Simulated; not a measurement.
# Li4In4S8, PBE: a self-consistent calculation at fixed positions

Program: an electronic-structure code (development build), plane waves with its own PAW datasets. The cell matches entry 1508502 of the Crystallography Open Database, at 1.045 times its volume per atom.

## Input

Lengths are in Å, energies in eV and positions fractional. Keys for the starting density, mixing and convergence are left out.

```yaml
crystal:
  lattice:
    - [6.569584, 0.0, 0.0]
    - [0.0, 6.988682, 0.0]
    - [0.0, 0.0, 8.168852]
  atoms:
    - { symbol: Li, position: [0.5744, 0.0912, 0.3879] }
    - { symbol: Li, position: [0.5744, 0.5912, 0.1121] }
    - { symbol: Li, position: [0.0744, 0.9088, 0.6121] }
    - { symbol: Li, position: [0.0744, 0.4088, 0.8879] }
    - { symbol: In, position: [0.0625, 0.41946, 0.37442] }
    - { symbol: In, position: [0.0625, 0.91946, 0.12558] }
    - { symbol: In, position: [0.5625, 0.58054, 0.62558] }
    - { symbol: In, position: [0.5625, 0.08054, 0.87442] }
    - { symbol: S, position: [0.1882, 0.5842, 0.1263] }
    - { symbol: S, position: [0.1882, 0.0842, 0.3737] }
    - { symbol: S, position: [0.6882, 0.4158, 0.8737] }
    - { symbol: S, position: [0.6882, 0.9158, 0.6263] }
    - { symbol: S, position: [0.6821, 0.4198, 0.3704] }
    - { symbol: S, position: [0.6821, 0.9198, 0.1296] }
    - { symbol: S, position: [0.1821, 0.5802, 0.6296] }
    - { symbol: S, position: [0.1821, 0.0802, 0.8704] }
kpoints:
  mp_grid: { grid: [3, 3, 3], shift: [0.5, 0.5, 0.5] }
magnetization:
  spin_polarized: false
scf:
  occupations: { method: fermi_dirac }
  lower_state_search: "off"
hamiltonian:
  pseudopotentials: { kind: paw }
  xc: pbe
basis:
  ecutwfc: 420
```

## Result

- Free energy: -30441.8253 eV per cell, -1902.6141 eV per atom (its zero depends on the PAW datasets)
- Energy extrapolated to zero smearing: -30441.8253 eV per cell
- Valence electrons: 112
- k-points at the start of the run: 8
- Spin: not polarised

Electrons near each atom are the smooth valence density's integral over a sphere (radii in Å: Li 1.40, In 1.40, S 1.32). The spheres may overlap, only waves up to 11 Å⁻¹ are summed, and the values aren't ionic charges.

| Atom | Electrons |
|---|---|
| Li 1 | 2.79 |
| Li 2 | 2.79 |
| Li 3 | 2.79 |
| Li 4 | 2.79 |
| In 5 | 11.50 |
| In 6 | 11.50 |
| In 7 | 11.50 |
| In 8 | 11.50 |
| S 9 | 5.36 |
| S 10 | 5.36 |
| S 11 | 5.36 |
| S 12 | 5.36 |
| S 13 | 5.35 |
| S 14 | 5.35 |
| S 15 | 5.35 |
| S 16 | 5.35 |

Long-wave Fourier components of the smooth valence density, as its integral over the cell times exp(-iG·r), in electrons:

| h k l | d, Å | Re | Im |
|---|---|---|---|
| 0 1 1 | 5.310 | 19.6 | 0.00 |
| 0 1 -1 | 5.310 | 19.6 | 0.00 |
| 1 0 1 | 5.119 | -8.42 | -21.0 |
| 1 0 -1 | 5.119 | 8.42 | 21.0 |
| 1 1 1 | 4.130 | 3.59 | 8.60 |
| 1 1 -1 | 4.130 | 3.59 | 8.60 |
| 1 -1 1 | 4.130 | -3.59 | -8.60 |
| 1 -1 -1 | 4.130 | -3.59 | -8.60 |
| 0 0 2 | 4.084 | -0.06 | 0.00 |
| 0 1 2 | 3.526 | 34.2 | 0.00 |
| 0 1 -2 | 3.526 | -34.2 | 0.00 |
| 0 2 0 | 3.494 | 34.9 | 0.00 |
| 2 0 0 | 3.285 | 10.5 | -47.1 |
| 0 2 1 | 3.213 | 14.2 | 0.00 |

This state isn't known to be the ground state.
